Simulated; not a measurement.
# MnAu, r2SCAN: a self-consistent calculation at fixed positions

Program: an electronic-structure code (development build), plane waves with its own PAW datasets. The system is an isolated atom, molecule or cluster in a periodic box.

## Input

Lengths are in Å, energies in eV and positions fractional. Keys for the starting density, mixing and convergence are left out.

```yaml
crystal:
  lattice:
    - [14.819029, 0.0, 0.0]
    - [0.0, 11.038223, 0.0]
    - [0.0, 0.0, 11.006101]
  atoms:
    - { symbol: Mn, position: [0.36247878, 0.484052259, 0.511788559], spin: 5.0 }
    - { symbol: Au, position: [0.63752122, 0.515947741, 0.488211441], spin: -1.0 }
kpoints:
  mp_grid: { grid: [1, 1, 1], shift: [0.0, 0.0, 0.0] }
magnetization:
  spin_polarized: true
scf:
  occupations: { method: fermi_dirac }
hamiltonian:
  pseudopotentials: { kind: paw }
  xc: r2scan
basis:
  ecutwfc: 500
```

## Result

- Free energy: -17061.3376 eV per cell, -8530.6688 eV per atom (its zero depends on the PAW datasets)
- Energy extrapolated to zero smearing: -17061.3331 eV per cell
- Valence electrons: 34
- k-points at the start of the run: 1
- Spin: collinear
- Total spin moment of the cell: about 6.0 μB

Electrons near each atom are the smooth valence density's integral over a sphere (radii in Å: Mn 1.40, Au 1.40). The spheres may overlap, only waves up to 11 Å⁻¹ are summed, and the values aren't ionic charges. The spin moments are the program's own, from other spheres that don't overlap.

| Atom | Electrons | Spin moment, μB |
|---|---|---|
| Mn 1 | 13.46 | 5.30 |
| Au 2 | 17.63 | 0.50 |

Long-wave Fourier components of the smooth valence density, as its integral over the cell times exp(-iG·r), in electrons:

| h k l | d, Å | Re | Im |
|---|---|---|---|
| 1 0 0 | 14.819 | -21.6 | 3.34 |
| 0 1 0 | 11.038 | -32.5 | 0.42 |
| 0 0 1 | 11.006 | -32.6 | -0.31 |
| 1 1 0 | 8.852 | 18.3 | -3.38 |
| 1 -1 0 | 8.852 | 23.2 | -2.83 |
| 1 0 1 | 8.836 | 22.6 | -2.91 |
| 1 0 -1 | 8.836 | 19.0 | -3.31 |
| 0 1 1 | 7.794 | 31.5 | -0.10 |
| 0 1 -1 | 7.794 | 31.0 | -0.69 |
| 2 0 0 | 7.410 | -4.78 | -3.97 |
| 1 1 1 | 6.898 | -19.5 | 2.98 |
| 1 1 -1 | 6.898 | -15.7 | 3.31 |
| 1 -1 1 | 6.898 | -23.8 | 2.43 |
| 1 -1 -1 | 6.898 | -20.7 | 2.84 |

This state isn't known to be the ground state.
